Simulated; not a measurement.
# Tl4La4, r2SCAN: a self-consistent calculation at fixed positions

Program: an electronic-structure code (development build), plane waves with its own PAW datasets. The cell is strained, with displaced atoms. It was generated, and needn't be a real material.

## Input

Lengths are in Å, energies in eV and positions fractional. Keys for the starting density, mixing and convergence are left out.

```yaml
crystal:
  lattice:
    - [3.917164, 0.010228, -3.907931]
    - [0.012699, 7.836634, -0.007756]
    - [3.913761, 0.002472, 3.904528]
  atoms:
    - { symbol: Tl, position: [0.958935, 0.219062, 0.509953] }
    - { symbol: Tl, position: [0.001896, 0.784832, 0.578833] }
    - { symbol: Tl, position: [0.471777, 0.251959, 0.976241] }
    - { symbol: Tl, position: [0.573514, 0.743281, 0.985205] }
    - { symbol: La, position: [0.027889, 0.981267, 0.982609] }
    - { symbol: La, position: [0.009011, 0.488137, 0.01648] }
    - { symbol: La, position: [0.50216, 0.994962, 0.52151] }
    - { symbol: La, position: [0.533009, 0.48403, 0.521492] }
kpoints:
  mp_grid: { grid: [3, 3, 3], shift: [0.0, 0.0, 0.5] }
magnetization:
  spin_polarized: false
scf:
  occupations: { method: fermi_dirac }
  lower_state_search: "off"
hamiltonian:
  pseudopotentials: { kind: paw }
  xc: r2scan
basis:
  ecutwfc: 500
```

## Result

- Free energy: -70895.4927 eV per cell, -8861.9366 eV per atom (its zero depends on the PAW datasets)
- Energy extrapolated to zero smearing: -70895.3900 eV per cell
- Valence electrons: 96
- k-points at the start of the run: 14
- Spin: not polarised

Electrons near each atom are the smooth valence density's integral over a sphere (radii in Å: Tl 1.40, La 1.40). The spheres may overlap, only waves up to 11 Å⁻¹ are summed, and the values aren't ionic charges.

| Atom | Electrons |
|---|---|
| Tl 1 | 11.47 |
| Tl 2 | 11.53 |
| Tl 3 | 11.46 |
| Tl 4 | 11.46 |
| La 5 | 8.33 |
| La 6 | 8.21 |
| La 7 | 8.25 |
| La 8 | 8.21 |

Long-wave Fourier components of the smooth valence density, as its integral over the cell times exp(-iG·r), in electrons:

| h k l | d, Å | Re | Im |
|---|---|---|---|
| 0 1 0 | 7.837 | 4.20 | -0.32 |
| 1 0 0 | 5.533 | 0.97 | 5.37 |
| 0 0 1 | 5.528 | 1.23 | 10.5 |
| 1 1 0 | 4.528 | 0.87 | 0.09 |
| 0 1 1 | 4.519 | -7.67 | 4.54 |
| 0 1 -1 | 4.516 | -0.84 | -0.51 |
| 1 -1 0 | 4.512 | 7.29 | -3.66 |
| 0 2 0 | 3.918 | -11.2 | 3.64 |
| 1 0 1 | 3.915 | -10.5 | -1.18 |
| 1 0 -1 | 3.906 | -9.87 | -3.57 |
| 1 1 1 | 3.507 | -13.4 | 2.83 |
| 1 1 -1 | 3.499 | -6.01 | -0.61 |
| 1 -1 1 | 3.498 | 8.82 | 0.92 |
| 1 -1 -1 | 3.493 | 0.41 | -3.76 |

This state isn't known to be the ground state.
